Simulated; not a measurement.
# ZrCo3B2, a composed functional: a self-consistent calculation at fixed positions

Program: an electronic-structure code (development build), plane waves with its own PAW datasets. The cell matches entry 1510632 of the Crystallography Open Database, at 0.977 times its volume per atom.

## Input

Lengths are in Å, energies in eV and positions fractional. Keys for the starting density, mixing and convergence are left out.

```yaml
crystal:
  lattice:
    - [2.41238, 4.178364, 0.0]
    - [-2.41238, 4.178364, 0.0]
    - [0.0, 0.0, 3.019072]
  atoms:
    - { symbol: Zr, position: [0.0, 0.0, 0.0] }
    - { symbol: Co, position: [0.5, 0.5, 0.5] }
    - { symbol: Co, position: [0.5, 0.0, 0.5] }
    - { symbol: Co, position: [0.0, 0.5, 0.5] }
    - { symbol: B, position: [0.3333, 0.3334, 0.0] }
    - { symbol: B, position: [0.6666, 0.6667, 0.0] }
kpoints:
  mp_grid: { grid: [3, 3, 4], shift: [0, 0, 0] }
magnetization:
  spin_polarized: false
scf:
  occupations: { method: fermi_dirac }
hamiltonian:
  pseudopotentials: { kind: paw }
  xc:
    exchange: hjs_pbesol
    correlation: pbesol
    exx: { coeff: 0.173, omega: 0.229 }
basis:
  ecutwfc: 420
```

## Result

The hybrid ran on the mesh above. Its free energy and density were then corrected to a 4×4×6 mesh, by adding the change that a PBEsol run showed between the two meshes.

- Free energy: -19744.7054 eV per cell, -3290.7842 eV per atom (its zero depends on the PAW datasets)
- Valence electrons: 69
- k-points at the start of the run: 12
- Spin: not polarised

Electrons near each atom are the smooth valence density's integral over a sphere (radii in Å: Zr 1.40, Co 1.39, B 1.15). The spheres may overlap, only waves up to 11 Å⁻¹ are summed, and the values aren't ionic charges.

| Atom | Electrons |
|---|---|
| Zr 1 | 9.98 |
| Co 2 | 17.67 |
| Co 3 | 17.67 |
| Co 4 | 17.67 |
| B 5 | 3.18 |
| B 6 | 3.18 |

Long-wave Fourier components of the smooth valence density, as its integral over the cell times exp(-iG·r), in electrons:

| h k l | d, Å | Re | Im |
|---|---|---|---|
| 0 1 0 | 4.178 | -8.43 | 0.00 |
| 1 0 0 | 4.178 | -8.43 | 0.00 |
| 1 1 0 | 4.178 | -8.43 | 0.00 |
| 0 0 1 | 3.019 | -29.4 | 0.00 |
| 0 1 1 | 2.447 | 14.7 | 0.00 |
| 0 1 -1 | 2.447 | 14.7 | 0.00 |
| 1 0 1 | 2.447 | 14.7 | 0.00 |
| 1 0 -1 | 2.447 | 14.7 | 0.00 |
| 1 1 1 | 2.447 | 14.7 | 0.00 |
| 1 1 -1 | 2.447 | 14.7 | 0.00 |
| 1 -1 0 | 2.412 | -5.07 | 0.00 |
| 1 2 0 | 2.412 | -5.07 | 0.00 |
| 2 1 0 | 2.412 | -5.07 | 0.00 |
| 0 2 0 | 2.089 | 32.5 | 0.00 |

This state isn't known to be the ground state.
